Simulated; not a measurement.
# Zn2Ce2Sn2, PBE: a self-consistent calculation at fixed positions

Program: an electronic-structure code (development build), plane waves with its own PAW datasets. The cell is a known structure type with other elements put in, at an estimated volume. It was generated, and needn't be a real material.

## Input

Lengths are in Å, energies in eV and positions fractional. Keys for the starting density, mixing and convergence are left out.

```yaml
crystal:
  lattice:
    - [2.307464, 3.99664, 0.0]
    - [-2.307464, 3.99664, 0.0]
    - [0.0, 0.0, 7.919791]
  atoms:
    - { symbol: Zn, position: [0.3333, 0.3334, 0.25] }
    - { symbol: Zn, position: [0.6666, 0.6667, 0.75] }
    - { symbol: Ce, position: [0.0, 0.0, 0.0] }
    - { symbol: Ce, position: [0.0, 0.0, 0.5] }
    - { symbol: Sn, position: [0.3333, 0.3334, 0.75] }
    - { symbol: Sn, position: [0.6666, 0.6667, 0.25] }
kpoints:
  mp_grid: { grid: [5, 5, 3], shift: [0.0, 0.0, 0.0] }
magnetization:
  spin_polarized: false
scf:
  occupations: { method: methfessel_paxton, width: 0.0122 }
  lower_state_search: "off"
hamiltonian:
  pseudopotentials: { kind: paw }
  xc: pbe
basis:
  ecutwfc: 420
```

## Result

- Free energy: -31840.4392 eV per cell, -5306.7399 eV per atom (its zero depends on the PAW datasets)
- Energy extrapolated to zero smearing: -31840.4390 eV per cell
- Valence electrons: 76
- k-points at the start of the run: 18
- Spin: not polarised

Electrons near each atom are the smooth valence density's integral over a sphere (radii in Å: Zn 1.40, Ce 1.40, Sn 1.40). The spheres may overlap, only waves up to 11 Å⁻¹ are summed, and the values aren't ionic charges.

| Atom | Electrons |
|---|---|
| Zn 1 | 11.30 |
| Zn 2 | 11.30 |
| Ce 3 | 9.29 |
| Ce 4 | 9.29 |
| Sn 5 | 12.46 |
| Sn 6 | 12.46 |

Long-wave Fourier components of the smooth valence density, as its integral over the cell times exp(-iG·r), in electrons:

| h k l | d, Å | Re | Im |
|---|---|---|---|
| 0 1 0 | 3.997 | -6.34 | 0.01 |
| 1 0 0 | 3.997 | -6.34 | -0.01 |
| 1 1 0 | 3.997 | -6.33 | 0.00 |
| 0 0 2 | 3.960 | -25.8 | 0.00 |
| 0 1 1 | 3.568 | 0.29 | 0.00 |
| 0 1 -1 | 3.568 | -0.29 | 0.00 |
| 1 0 1 | 3.568 | 0.29 | 0.00 |
| 1 0 -1 | 3.568 | -0.29 | 0.00 |
| 1 1 1 | 3.568 | -0.29 | 0.00 |
| 1 1 -1 | 3.568 | 0.29 | 0.00 |
| 0 1 2 | 2.813 | 23.7 | 0.00 |
| 0 1 -2 | 2.813 | 23.7 | 0.00 |
| 1 0 2 | 2.813 | 23.7 | 0.00 |
| 1 0 -2 | 2.813 | 23.7 | 0.00 |

This state isn't known to be the ground state.
